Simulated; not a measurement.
# Be2Al, r2SCAN: a self-consistent calculation at fixed positions

Program: an electronic-structure code (development build), plane waves with its own PAW datasets. The cell is a known structure type with other elements put in, at an estimated volume. It was generated, and needn't be a real material.

## Input

Lengths are in Å, energies in eV and positions fractional. Keys for the starting density, mixing and convergence are left out.

```yaml
crystal:
  lattice:
    - [0.0, 2.37129, 2.37129]
    - [2.37129, 0.0, 2.37129]
    - [2.37129, 2.37129, 0.0]
  atoms:
    - { symbol: Be, position: [0.25, 0.25, 0.25] }
    - { symbol: Be, position: [0.75, 0.75, 0.75] }
    - { symbol: Al, position: [0.0, 0.0, 0.0] }
kpoints:
  mp_grid: { grid: [7, 7, 7], shift: [0.0, 0.0, 0.0] }
magnetization:
  spin_polarized: false
scf:
  occupations: { method: cold, width: 0.0639 }
  lower_state_search: "off"
hamiltonian:
  pseudopotentials: { kind: paw }
  xc: r2scan
basis:
  ecutwfc: 500
```

## Result

- Free energy: -723.0322 eV per cell, -241.0107 eV per atom (its zero depends on the PAW datasets)
- Energy extrapolated to zero smearing: -723.0317 eV per cell
- Valence electrons: 7
- k-points at the start of the run: 20
- Spin: not polarised

Electrons near each atom are the smooth valence density's integral over a sphere (radii in Å: Be 1.31, Al 1.40). The spheres may overlap, only waves up to 11 Å⁻¹ are summed, and the values aren't ionic charges.

| Atom | Electrons |
|---|---|
| Be 1 | 2.75 |
| Be 2 | 2.75 |
| Al 3 | 3.36 |

Long-wave Fourier components of the smooth valence density, as its integral over the cell times exp(-iG·r), in electrons:

| h k l | d, Å | Re | Im |
|---|---|---|---|
| 0 0 1 | 2.738 | 0.34 | 0.00 |
| 0 1 0 | 2.738 | 0.34 | 0.00 |
| 1 0 0 | 2.738 | 0.34 | 0.00 |
| 1 1 1 | 2.738 | 0.34 | 0.00 |
| 0 1 1 | 2.371 | -0.47 | 0.00 |
| 1 0 1 | 2.371 | -0.47 | 0.00 |
| 1 1 0 | 2.371 | -0.47 | 0.00 |
| 0 1 -1 | 1.677 | -0.31 | 0.00 |
| 1 0 -1 | 1.677 | -0.31 | 0.00 |
| 1 1 2 | 1.677 | -0.31 | 0.00 |
| 1 2 1 | 1.677 | -0.31 | 0.00 |
| 1 -1 0 | 1.677 | -0.31 | 0.00 |
| 2 1 1 | 1.677 | -0.31 | 0.00 |
| 0 1 2 | 1.430 | -0.16 | 0.00 |

This state isn't known to be the ground state.
